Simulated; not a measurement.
# PdO2Ti2, r2SCAN with spin-orbit coupling: a self-consistent calculation at fixed positions

Program: an electronic-structure code (development build), plane waves with its own PAW datasets. The cell is a known structure type with other elements put in, at an estimated volume. It was generated, and needn't be a real material.

## Input

Lengths are in Å, energies in eV and positions fractional. Keys for the starting density, mixing and convergence are left out.

```yaml
crystal:
  lattice:
    - [0.0, 2.883235, 0.0]
    - [4.36624, 0.0, 0.0]
    - [2.18312, 1.441617, -4.743519]
  atoms:
    - { symbol: Pd, position: [0.0, 0.0, 0.0] }
    - { symbol: O, position: [0.3627, 0.8627, 0.2746] }
    - { symbol: O, position: [0.6373, 0.1373, 0.7254] }
    - { symbol: Ti, position: [0.35758, 0.35758, 0.28484] }
    - { symbol: Ti, position: [0.64242, 0.64242, 0.71516] }
kpoints:
  mp_grid: { grid: [6, 5, 4], shift: [0.5, 0.0, 0.0] }
magnetization:
  noncollinear: true
  spin_orbit: true
scf:
  occupations: { method: fermi_dirac }
hamiltonian:
  pseudopotentials: { kind: paw_fr }
  xc: r2scan
basis:
  ecutwfc: 500
```

## Result

- Free energy: -13122.0822 eV per cell, -2624.4164 eV per atom (its zero depends on the PAW datasets)
- Energy extrapolated to zero smearing: -13122.0177 eV per cell
- Valence electrons: 54
- k-points at the start of the run: 60
- Spin: spinor wavefunctions, with every site's spin moment under 0.01 μB

Electrons near each atom are the smooth valence density's integral over a sphere (radii in Å: Pd 1.40, O 0.95, Ti 1.40). The spheres may overlap, only waves up to 11 Å⁻¹ are summed, and the values aren't ionic charges.

| Atom | Electrons |
|---|---|
| Pd 1 | 18.26 |
| O 2 | 5.80 |
| O 3 | 5.80 |
| Ti 4 | 10.93 |
| Ti 5 | 10.93 |

Long-wave Fourier components of the smooth valence density, as its integral over the cell times exp(-iG·r), in electrons:

| h k l | d, Å | Re | Im |
|---|---|---|---|
| 0 0 1 | 4.744 | 9.29 | 0.00 |
| 0 1 0 | 3.966 | 9.19 | 0.00 |
| 0 1 1 | 3.966 | 9.19 | 0.00 |
| 1 0 0 | 2.759 | -2.96 | 0.00 |
| 1 0 1 | 2.759 | -2.96 | 0.00 |
| 0 1 2 | 2.561 | 14.7 | 0.00 |
| 0 1 -1 | 2.561 | 14.7 | 0.00 |
| 1 1 1 | 2.406 | 13.9 | 0.00 |
| 1 -1 0 | 2.406 | 13.9 | 0.00 |
| 0 0 2 | 2.372 | -8.32 | 0.00 |
| 0 2 1 | 2.183 | 26.1 | 0.00 |
| 1 1 0 | 2.146 | 7.00 | 0.00 |
| 1 1 2 | 2.146 | 7.00 | 0.00 |
| 1 -1 1 | 2.146 | 7.00 | 0.00 |

This state isn't known to be the ground state.
